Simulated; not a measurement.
# BaAlGeH, LDA with spin-orbit coupling: a self-consistent calculation at fixed positions

Program: an electronic-structure code (development build), plane waves with its own PAW datasets. The cell matches entry 4302558 of the Crystallography Open Database, at 0.976 times its volume per atom.

## Input

Lengths are in Å, energies in eV and positions fractional. Keys for the starting density, mixing and convergence are left out.

```yaml
crystal:
  lattice:
    - [2.155108, 3.732754, 0.0]
    - [-2.155108, 3.732754, 0.0]
    - [0.0, 0.0, 5.174493]
  atoms:
    - { symbol: Ba, position: [0.0, 0.0, 0.0] }
    - { symbol: Al, position: [0.66667, 0.66666, 0.5395] }
    - { symbol: Ge, position: [0.33333, 0.33334, 0.4551] }
    - { symbol: H, position: [0.66667, 0.66666, 0.8703] }
kpoints:
  mp_grid: { grid: [5, 5, 4], shift: [0.0, 0.0, 0.5] }
magnetization:
  noncollinear: true
  spin_orbit: true
scf:
  occupations: { method: methfessel_paxton, width: 0.0121 }
hamiltonian:
  pseudopotentials: { kind: paw_fr }
  xc: lda
basis:
  ecutwfc: 420
```

## Result

- Free energy: -10530.8428 eV per cell, -2632.7107 eV per atom (its zero depends on the PAW datasets)
- Energy extrapolated to zero smearing: -10530.8428 eV per cell
- Valence electrons: 28
- k-points at the start of the run: 14
- Spin: spinor wavefunctions, with every site's spin moment under 0.01 μB

Electrons near each atom are the smooth valence density's integral over a sphere (radii in Å: Ba 1.40, Al 1.40, Ge 1.40, H 0.66). The spheres may overlap, only waves up to 11 Å⁻¹ are summed, and the values aren't ionic charges.

| Atom | Electrons |
|---|---|
| Ba 1 | 7.40 |
| Al 2 | 2.25 |
| Ge 3 | 13.08 |
| H 4 | 0.67 |

Long-wave Fourier components of the smooth valence density, as its integral over the cell times exp(-iG·r), in electrons:

| h k l | d, Å | Re | Im |
|---|---|---|---|
| 0 0 1 | 5.175 | -6.13 | -2.31 |
| 0 1 0 | 3.733 | -1.60 | -7.90 |
| 1 0 0 | 3.733 | -1.60 | -7.90 |
| 1 1 0 | 3.733 | -1.60 | 7.90 |
| 0 1 1 | 3.027 | 5.21 | 9.16 |
| 0 1 -1 | 3.027 | 11.1 | 7.12 |
| 1 0 1 | 3.027 | 5.21 | 9.16 |
| 1 0 -1 | 3.027 | 11.1 | 7.12 |
| 1 1 1 | 3.027 | 11.1 | -7.12 |
| 1 1 -1 | 3.027 | 5.21 | -9.16 |
| 0 0 2 | 2.587 | 10.0 | 5.27 |
| 1 2 0 | 2.155 | 9.50 | 0.00 |
| 1 -1 0 | 2.155 | 9.50 | 0.00 |
| 2 1 0 | 2.155 | 9.50 | 0.00 |

This state isn't known to be the ground state.
